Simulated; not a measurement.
# Sc3Mg3Tl3, HSE06: a self-consistent calculation at fixed positions

Program: an electronic-structure code (development build), plane waves with its own PAW datasets. The cell is a known structure type with other elements put in, then strained and with its atoms displaced. It was generated, and needn't be a real material.

## Input

Lengths are in Å, energies in eV and positions fractional. Keys for the starting density, mixing and convergence are left out.

```yaml
crystal:
  lattice:
    - [7.475322, -0.054165, 0.321761]
    - [-3.784569, 6.215909, 0.0284]
    - [0.196788, 0.133672, 4.499084]
  atoms:
    - { symbol: Sc, position: [0.415562, 0.985532, 0.970757] }
    - { symbol: Sc, position: [0.590377, 0.62088, 0.998118] }
    - { symbol: Sc, position: [0.993177, 0.415818, 0.998812] }
    - { symbol: Mg, position: [0.768637, 0.013511, 0.506315] }
    - { symbol: Mg, position: [0.262465, 0.231412, 0.465196] }
    - { symbol: Mg, position: [0.014939, 0.768137, 0.460962] }
    - { symbol: Tl, position: [0.992054, 0.969595, 0.02693] }
    - { symbol: Tl, position: [0.630936, 0.306409, 0.556869] }
    - { symbol: Tl, position: [0.34841, 0.665242, 0.502468] }
kpoints:
  mp_grid: { grid: [2, 2, 2], shift: [0, 0, 0] }
magnetization:
  spin_polarized: false
scf:
  occupations: { method: cold, width: 0.0208 }
hamiltonian:
  pseudopotentials: { kind: paw }
  xc: hse06
basis:
  ecutwfc: 420
```

## Result

The hybrid ran on the mesh above. Its free energy and density were then corrected to a 3×3×4 mesh, by adding the change that a PBE run showed between the two meshes.

- Free energy: -46523.8277 eV per cell, -5169.3142 eV per atom (its zero depends on the PAW datasets)
- Valence electrons: 102
- k-points at the start of the run: 8
- Spin: not polarised

Electrons near each atom are the smooth valence density's integral over a sphere (radii in Å: Sc 1.40, Mg 1.40, Tl 1.40). The spheres may overlap, only waves up to 11 Å⁻¹ are summed, and the values aren't ionic charges.

| Atom | Electrons |
|---|---|
| Sc 1 | 9.40 |
| Sc 2 | 9.35 |
| Sc 3 | 9.21 |
| Mg 4 | 9.05 |
| Mg 5 | 9.06 |
| Mg 6 | 9.09 |
| Tl 7 | 11.64 |
| Tl 8 | 11.58 |
| Tl 9 | 11.55 |

Long-wave Fourier components of the smooth valence density, as its integral over the cell times exp(-iG·r), in electrons:

| h k l | d, Å | Re | Im |
|---|---|---|---|
| 1 -1 0 | 6.436 | 3.17 | -0.93 |
| 1 0 0 | 6.330 | -0.29 | -0.54 |
| 0 1 0 | 6.180 | 6.88 | 3.07 |
| 0 0 1 | 4.480 | -9.23 | 0.08 |
| 1 0 1 | 3.854 | 2.54 | -3.87 |
| 1 -1 1 | 3.754 | 2.19 | -4.59 |
| 0 1 1 | 3.738 | 4.55 | 3.10 |
| 2 -1 0 | 3.727 | 5.50 | -2.27 |
| 1 -2 0 | 3.635 | 11.8 | -5.13 |
| 1 -1 -1 | 3.604 | 1.29 | 6.74 |
| 1 1 0 | 3.577 | 9.25 | 4.22 |
| 0 1 -1 | 3.526 | -1.81 | 5.61 |
| 1 0 -1 | 3.487 | 8.61 | 8.71 |
| 2 -2 0 | 3.218 | 3.86 | -2.12 |

This state isn't known to be the ground state.
